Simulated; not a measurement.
# Sn2S2Ni3, r2SCAN: a self-consistent calculation at fixed positions

Program: an electronic-structure code (development build), plane waves with its own PAW datasets. The cell matches entry 1524229 of the Crystallography Open Database, at 0.965 times its volume per atom.

## Input

Lengths are in Å, energies in eV and positions fractional. Keys for the starting density, mixing and convergence are left out.

```yaml
crystal:
  lattice:
    - [5.34033768, 0.0, 0.0]
    - [2.61509537, 4.65623292, 0.0]
    - [2.61509537, 1.53058387, 4.39747755]
  atoms:
    - { symbol: Sn, position: [0.5, 0.5, 0.5] }
    - { symbol: S, position: [0.215, 0.215, 0.215] }
    - { symbol: S, position: [0.785, 0.785, 0.785] }
    - { symbol: Sn, position: [0.0, 0.0, 0.0] }
    - { symbol: Ni, position: [0.0, 0.5, 0.5], spin: 2.0 }
    - { symbol: Ni, position: [0.5, 0.0, 0.5], spin: 2.0 }
    - { symbol: Ni, position: [0.5, 0.5, 0.0], spin: 2.0 }
kpoints:
  mp_grid: { grid: [4, 4, 4], shift: [0.0, 0.0, 0.0] }
magnetization:
  spin_polarized: true
scf:
  occupations: { method: fermi_dirac, width: 0.0147 }
hamiltonian:
  pseudopotentials: { kind: paw }
  xc: r2scan
basis:
  ecutwfc: 500
```

## Result

- Free energy: -31427.3851 eV per cell, -4489.6264 eV per atom (its zero depends on the PAW datasets)
- Energy extrapolated to zero smearing: -31427.3835 eV per cell
- Valence electrons: 94
- k-points at the start of the run: 13
- Spin: collinear
- Total spin moment of the cell: about 0.4 μB

Electrons near each atom are the smooth valence density's integral over a sphere (radii in Å: Sn 1.40, S 1.32, Ni 1.38). The spheres may overlap, only waves up to 11 Å⁻¹ are summed, and the values aren't ionic charges. The spin moments are the program's own, from other spheres that don't overlap.

| Atom | Electrons | Spin moment, μB |
|---|---|---|
| Sn 1 | 12.29 | 0.01 |
| S 2 | 5.59 | 0.02 |
| S 3 | 5.59 | 0.02 |
| Sn 4 | 12.31 | 0.01 |
| Ni 5 | 18.10 | 0.13 |
| Ni 6 | 18.10 | 0.13 |
| Ni 7 | 18.10 | 0.13 |

Long-wave Fourier components of the smooth valence density, as its integral over the cell times exp(-iG·r), in electrons:

| h k l | d, Å | Re | Im |
|---|---|---|---|
| 0 1 0 | 4.397 | -13.9 | 0.00 |
| 1 0 0 | 4.397 | -13.9 | 0.00 |
| 0 0 1 | 4.397 | -13.9 | 0.00 |
| 1 1 1 | 4.338 | 41.9 | 0.00 |
| 0 1 1 | 3.795 | -2.12 | 0.00 |
| 1 1 0 | 3.795 | -2.12 | 0.00 |
| 1 0 1 | 3.795 | -2.12 | 0.00 |
| 1 -1 0 | 2.698 | 6.00 | 0.00 |
| 0 1 -1 | 2.698 | 6.00 | 0.00 |
| 1 0 -1 | 2.698 | 6.00 | 0.00 |
| 1 2 1 | 2.670 | 4.36 | 0.00 |
| 1 1 2 | 2.670 | 4.36 | 0.00 |
| 2 1 1 | 2.670 | 4.36 | 0.00 |
| 1 1 -1 | 2.299 | 35.6 | 0.00 |

This state isn't known to be the ground state.
